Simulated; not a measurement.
# Ti4Ge4Tm4, PBE +U: a self-consistent calculation at fixed positions

Program: an electronic-structure code (development build), plane waves with its own PAW datasets. The cell is a known structure type with other elements put in, at an estimated volume. It was generated, and needn't be a real material.

## Input

Lengths are in Å, energies in eV and positions fractional. Keys for the starting density, mixing and convergence are left out.

```yaml
crystal:
  lattice:
    - [4.0249848, 4.0249848, 0.0]
    - [4.0249848, -4.0249848, 0.0]
    - [0.0, 0.0, 7.6414367]
  atoms:
    - { symbol: Ti, position: [0.0, 0.75, 0.0] }
    - { symbol: Ti, position: [0.5, 0.25, 0.0] }
    - { symbol: Ti, position: [0.0, 0.25, 0.0] }
    - { symbol: Ti, position: [0.5, 0.75, 0.0] }
    - { symbol: Ge, position: [0.25, 0.0, 0.237] }
    - { symbol: Ge, position: [0.75, 0.5, 0.237] }
    - { symbol: Ge, position: [0.25, 0.5, 0.763] }
    - { symbol: Ge, position: [0.75, 0.0, 0.763] }
    - { symbol: Tm, position: [0.25, 0.0, 0.652] }
    - { symbol: Tm, position: [0.75, 0.5, 0.652] }
    - { symbol: Tm, position: [0.25, 0.5, 0.348] }
    - { symbol: Tm, position: [0.75, 0.0, 0.348] }
kpoints:
  mp_grid: { grid: [3, 3, 3], shift: [0.5, 0.5, 0.0] }
magnetization:
  spin_polarized: true
scf:
  occupations: { method: methfessel_paxton, width: 0.108 }
hamiltonian:
  pseudopotentials: { kind: paw }
  xc: pbe
  hubbard:
    projectors: all-electron-ortho-atomic
    sites:
      - { species: Ti, l: d, u_eff: 1.82 }
      - { species: Tm, l: f, u_eff: 5.39 }
basis:
  ecutwfc: 420
```

## Result

- Free energy: -78822.0846 eV per cell, -6568.5070 eV per atom (its zero depends on the PAW datasets)
- Energy extrapolated to zero smearing: -78822.0832 eV per cell
- Valence electrons: 196
- k-points at the start of the run: 14 (the crystal's symmetry wasn't imposed)
- Spin: collinear
- Total spin moment of the cell: about 11.1 μB

Electrons near each atom are the smooth valence density's integral over a sphere (radii in Å: Ti 1.40, Ge 1.40, Tm 1.40). The spheres may overlap, only waves up to 11 Å⁻¹ are summed, and the values aren't ionic charges. The spin moments are the program's own, from other spheres that don't overlap.

| Atom | Electrons | Spin moment, μB |
|---|---|---|
| Ti 1 | 10.93 | 1.22 |
| Ti 2 | 10.93 | 1.22 |
| Ti 3 | 10.93 | 1.22 |
| Ti 4 | 10.93 | 1.22 |
| Ge 5 | 13.19 | -0.04 |
| Ge 6 | 13.19 | -0.04 |
| Ge 7 | 13.19 | -0.04 |
| Ge 8 | 13.19 | -0.04 |
| Tm 9 | 20.99 | 1.09 |
| Tm 10 | 20.99 | 1.09 |
| Tm 11 | 20.99 | 1.09 |
| Tm 12 | 20.99 | 1.09 |

Long-wave Fourier components of the smooth valence density, as its integral over the cell times exp(-iG·r), in electrons:

| h k l | d, Å | Re | Im |
|---|---|---|---|
| 0 0 1 | 7.641 | -1.22 | 0.00 |
| 0 0 2 | 3.821 | -33.3 | 0.00 |
| 1 1 1 | 3.561 | 14.0 | 0.00 |
| 1 1 -1 | 3.561 | -14.0 | 0.00 |
| 1 -1 1 | 3.561 | 14.0 | 0.00 |
| 1 -1 -1 | 3.561 | -14.0 | 0.00 |
| 0 2 0 | 2.846 | 71.5 | 0.00 |
| 2 0 0 | 2.846 | -71.5 | 0.00 |
| 1 1 2 | 2.771 | -63.1 | 0.00 |
| 1 1 -2 | 2.771 | 63.1 | 0.00 |
| 1 -1 2 | 2.771 | -63.1 | 0.00 |
| 1 -1 -2 | 2.771 | 63.1 | 0.00 |
| 0 2 1 | 2.667 | -57.7 | 0.00 |
| 0 2 -1 | 2.667 | -57.7 | 0.00 |

This state isn't known to be the ground state. An open f shell has many self-consistent states, and a run often ends in a higher one.
